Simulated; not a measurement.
# COH3, a composed functional: a self-consistent calculation at fixed positions

Program: an electronic-structure code (development build), plane waves with its own PAW datasets. The system is an isolated atom, molecule or cluster in a periodic box.

## Input

Lengths are in Å, energies in eV and positions fractional. Keys for the starting density, mixing and convergence are left out.

```yaml
crystal:
  lattice:
    - [9.742279, 0.0, 0.0]
    - [0.0, 9.937316, 0.0]
    - [0.0, 0.0, 10.705034]
  atoms:
    - { symbol: C, position: [0.481051931, 0.503780552, 0.522858154] }
    - { symbol: O, position: [0.495107177, 0.411450667, 0.406336935], spin: 1.0 }
    - { symbol: H, position: [0.414063893, 0.588549333, 0.505212155] }
    - { symbol: H, position: [0.433594, 0.441333197, 0.593663065] }
    - { symbol: H, position: [0.585936107, 0.53825723, 0.557580574] }
kpoints:
  mp_grid: { grid: [1, 1, 1], shift: [0.0, 0.0, 0.0] }
magnetization:
  spin_polarized: true
scf:
  occupations: { method: fermi_dirac, width: 0.0709 }
hamiltonian:
  pseudopotentials: { kind: paw }
  xc: { exchange: { slater: 0.56, rpw86: 0.44 }, correlation: vwn5 }
basis:
  ecutwfc: 420
```

## Result

- Free energy: -862.1416 eV per cell, -172.4283 eV per atom (its zero depends on the PAW datasets)
- Energy extrapolated to zero smearing: -862.1296 eV per cell
- Valence electrons: 13
- k-points at the start of the run: 1
- Spin: collinear
- Total spin moment of the cell: about 1.0 μB

Electrons near each atom are the smooth valence density's integral over a sphere (radii in Å: C 1.06, O 0.95, H 0.66). The spheres may overlap, only waves up to 11 Å⁻¹ are summed, and the values aren't ionic charges. The spin moments are the program's own, from other spheres that don't overlap.

| Atom | Electrons | Spin moment, μB |
|---|---|---|
| C 1 | 4.43 | 0.00 |
| O 2 | 5.37 | 0.64 |
| H 3 | 0.88 | 0.01 |
| H 4 | 0.86 | 0.03 |
| H 5 | 0.81 | 0.01 |

Long-wave Fourier components of the smooth valence density, as its integral over the cell times exp(-iG·r), in electrons:

| h k l | d, Å | Re | Im |
|---|---|---|---|
| 0 0 1 | 10.705 | -11.3 | -1.98 |
| 0 1 0 | 9.937 | -11.3 | -2.73 |
| 1 0 0 | 9.742 | -12.1 | -0.98 |
| 0 1 1 | 7.283 | 8.20 | 3.55 |
| 0 1 -1 | 7.283 | 11.6 | 0.62 |
| 1 0 1 | 7.205 | 10.5 | 2.87 |
| 1 0 -1 | 7.205 | 10.5 | -1.12 |
| 1 1 0 | 6.957 | 10.5 | 3.54 |
| 1 -1 0 | 6.957 | 10.6 | -1.83 |
| 1 1 1 | 5.833 | -7.55 | -4.36 |
| 1 1 -1 | 5.833 | -10.8 | -1.30 |
| 1 -1 1 | 5.833 | -10.8 | -0.16 |
| 1 -1 -1 | 5.833 | -7.58 | 2.76 |
| 0 0 2 | 5.353 | 7.02 | 2.80 |

This state isn't known to be the ground state.
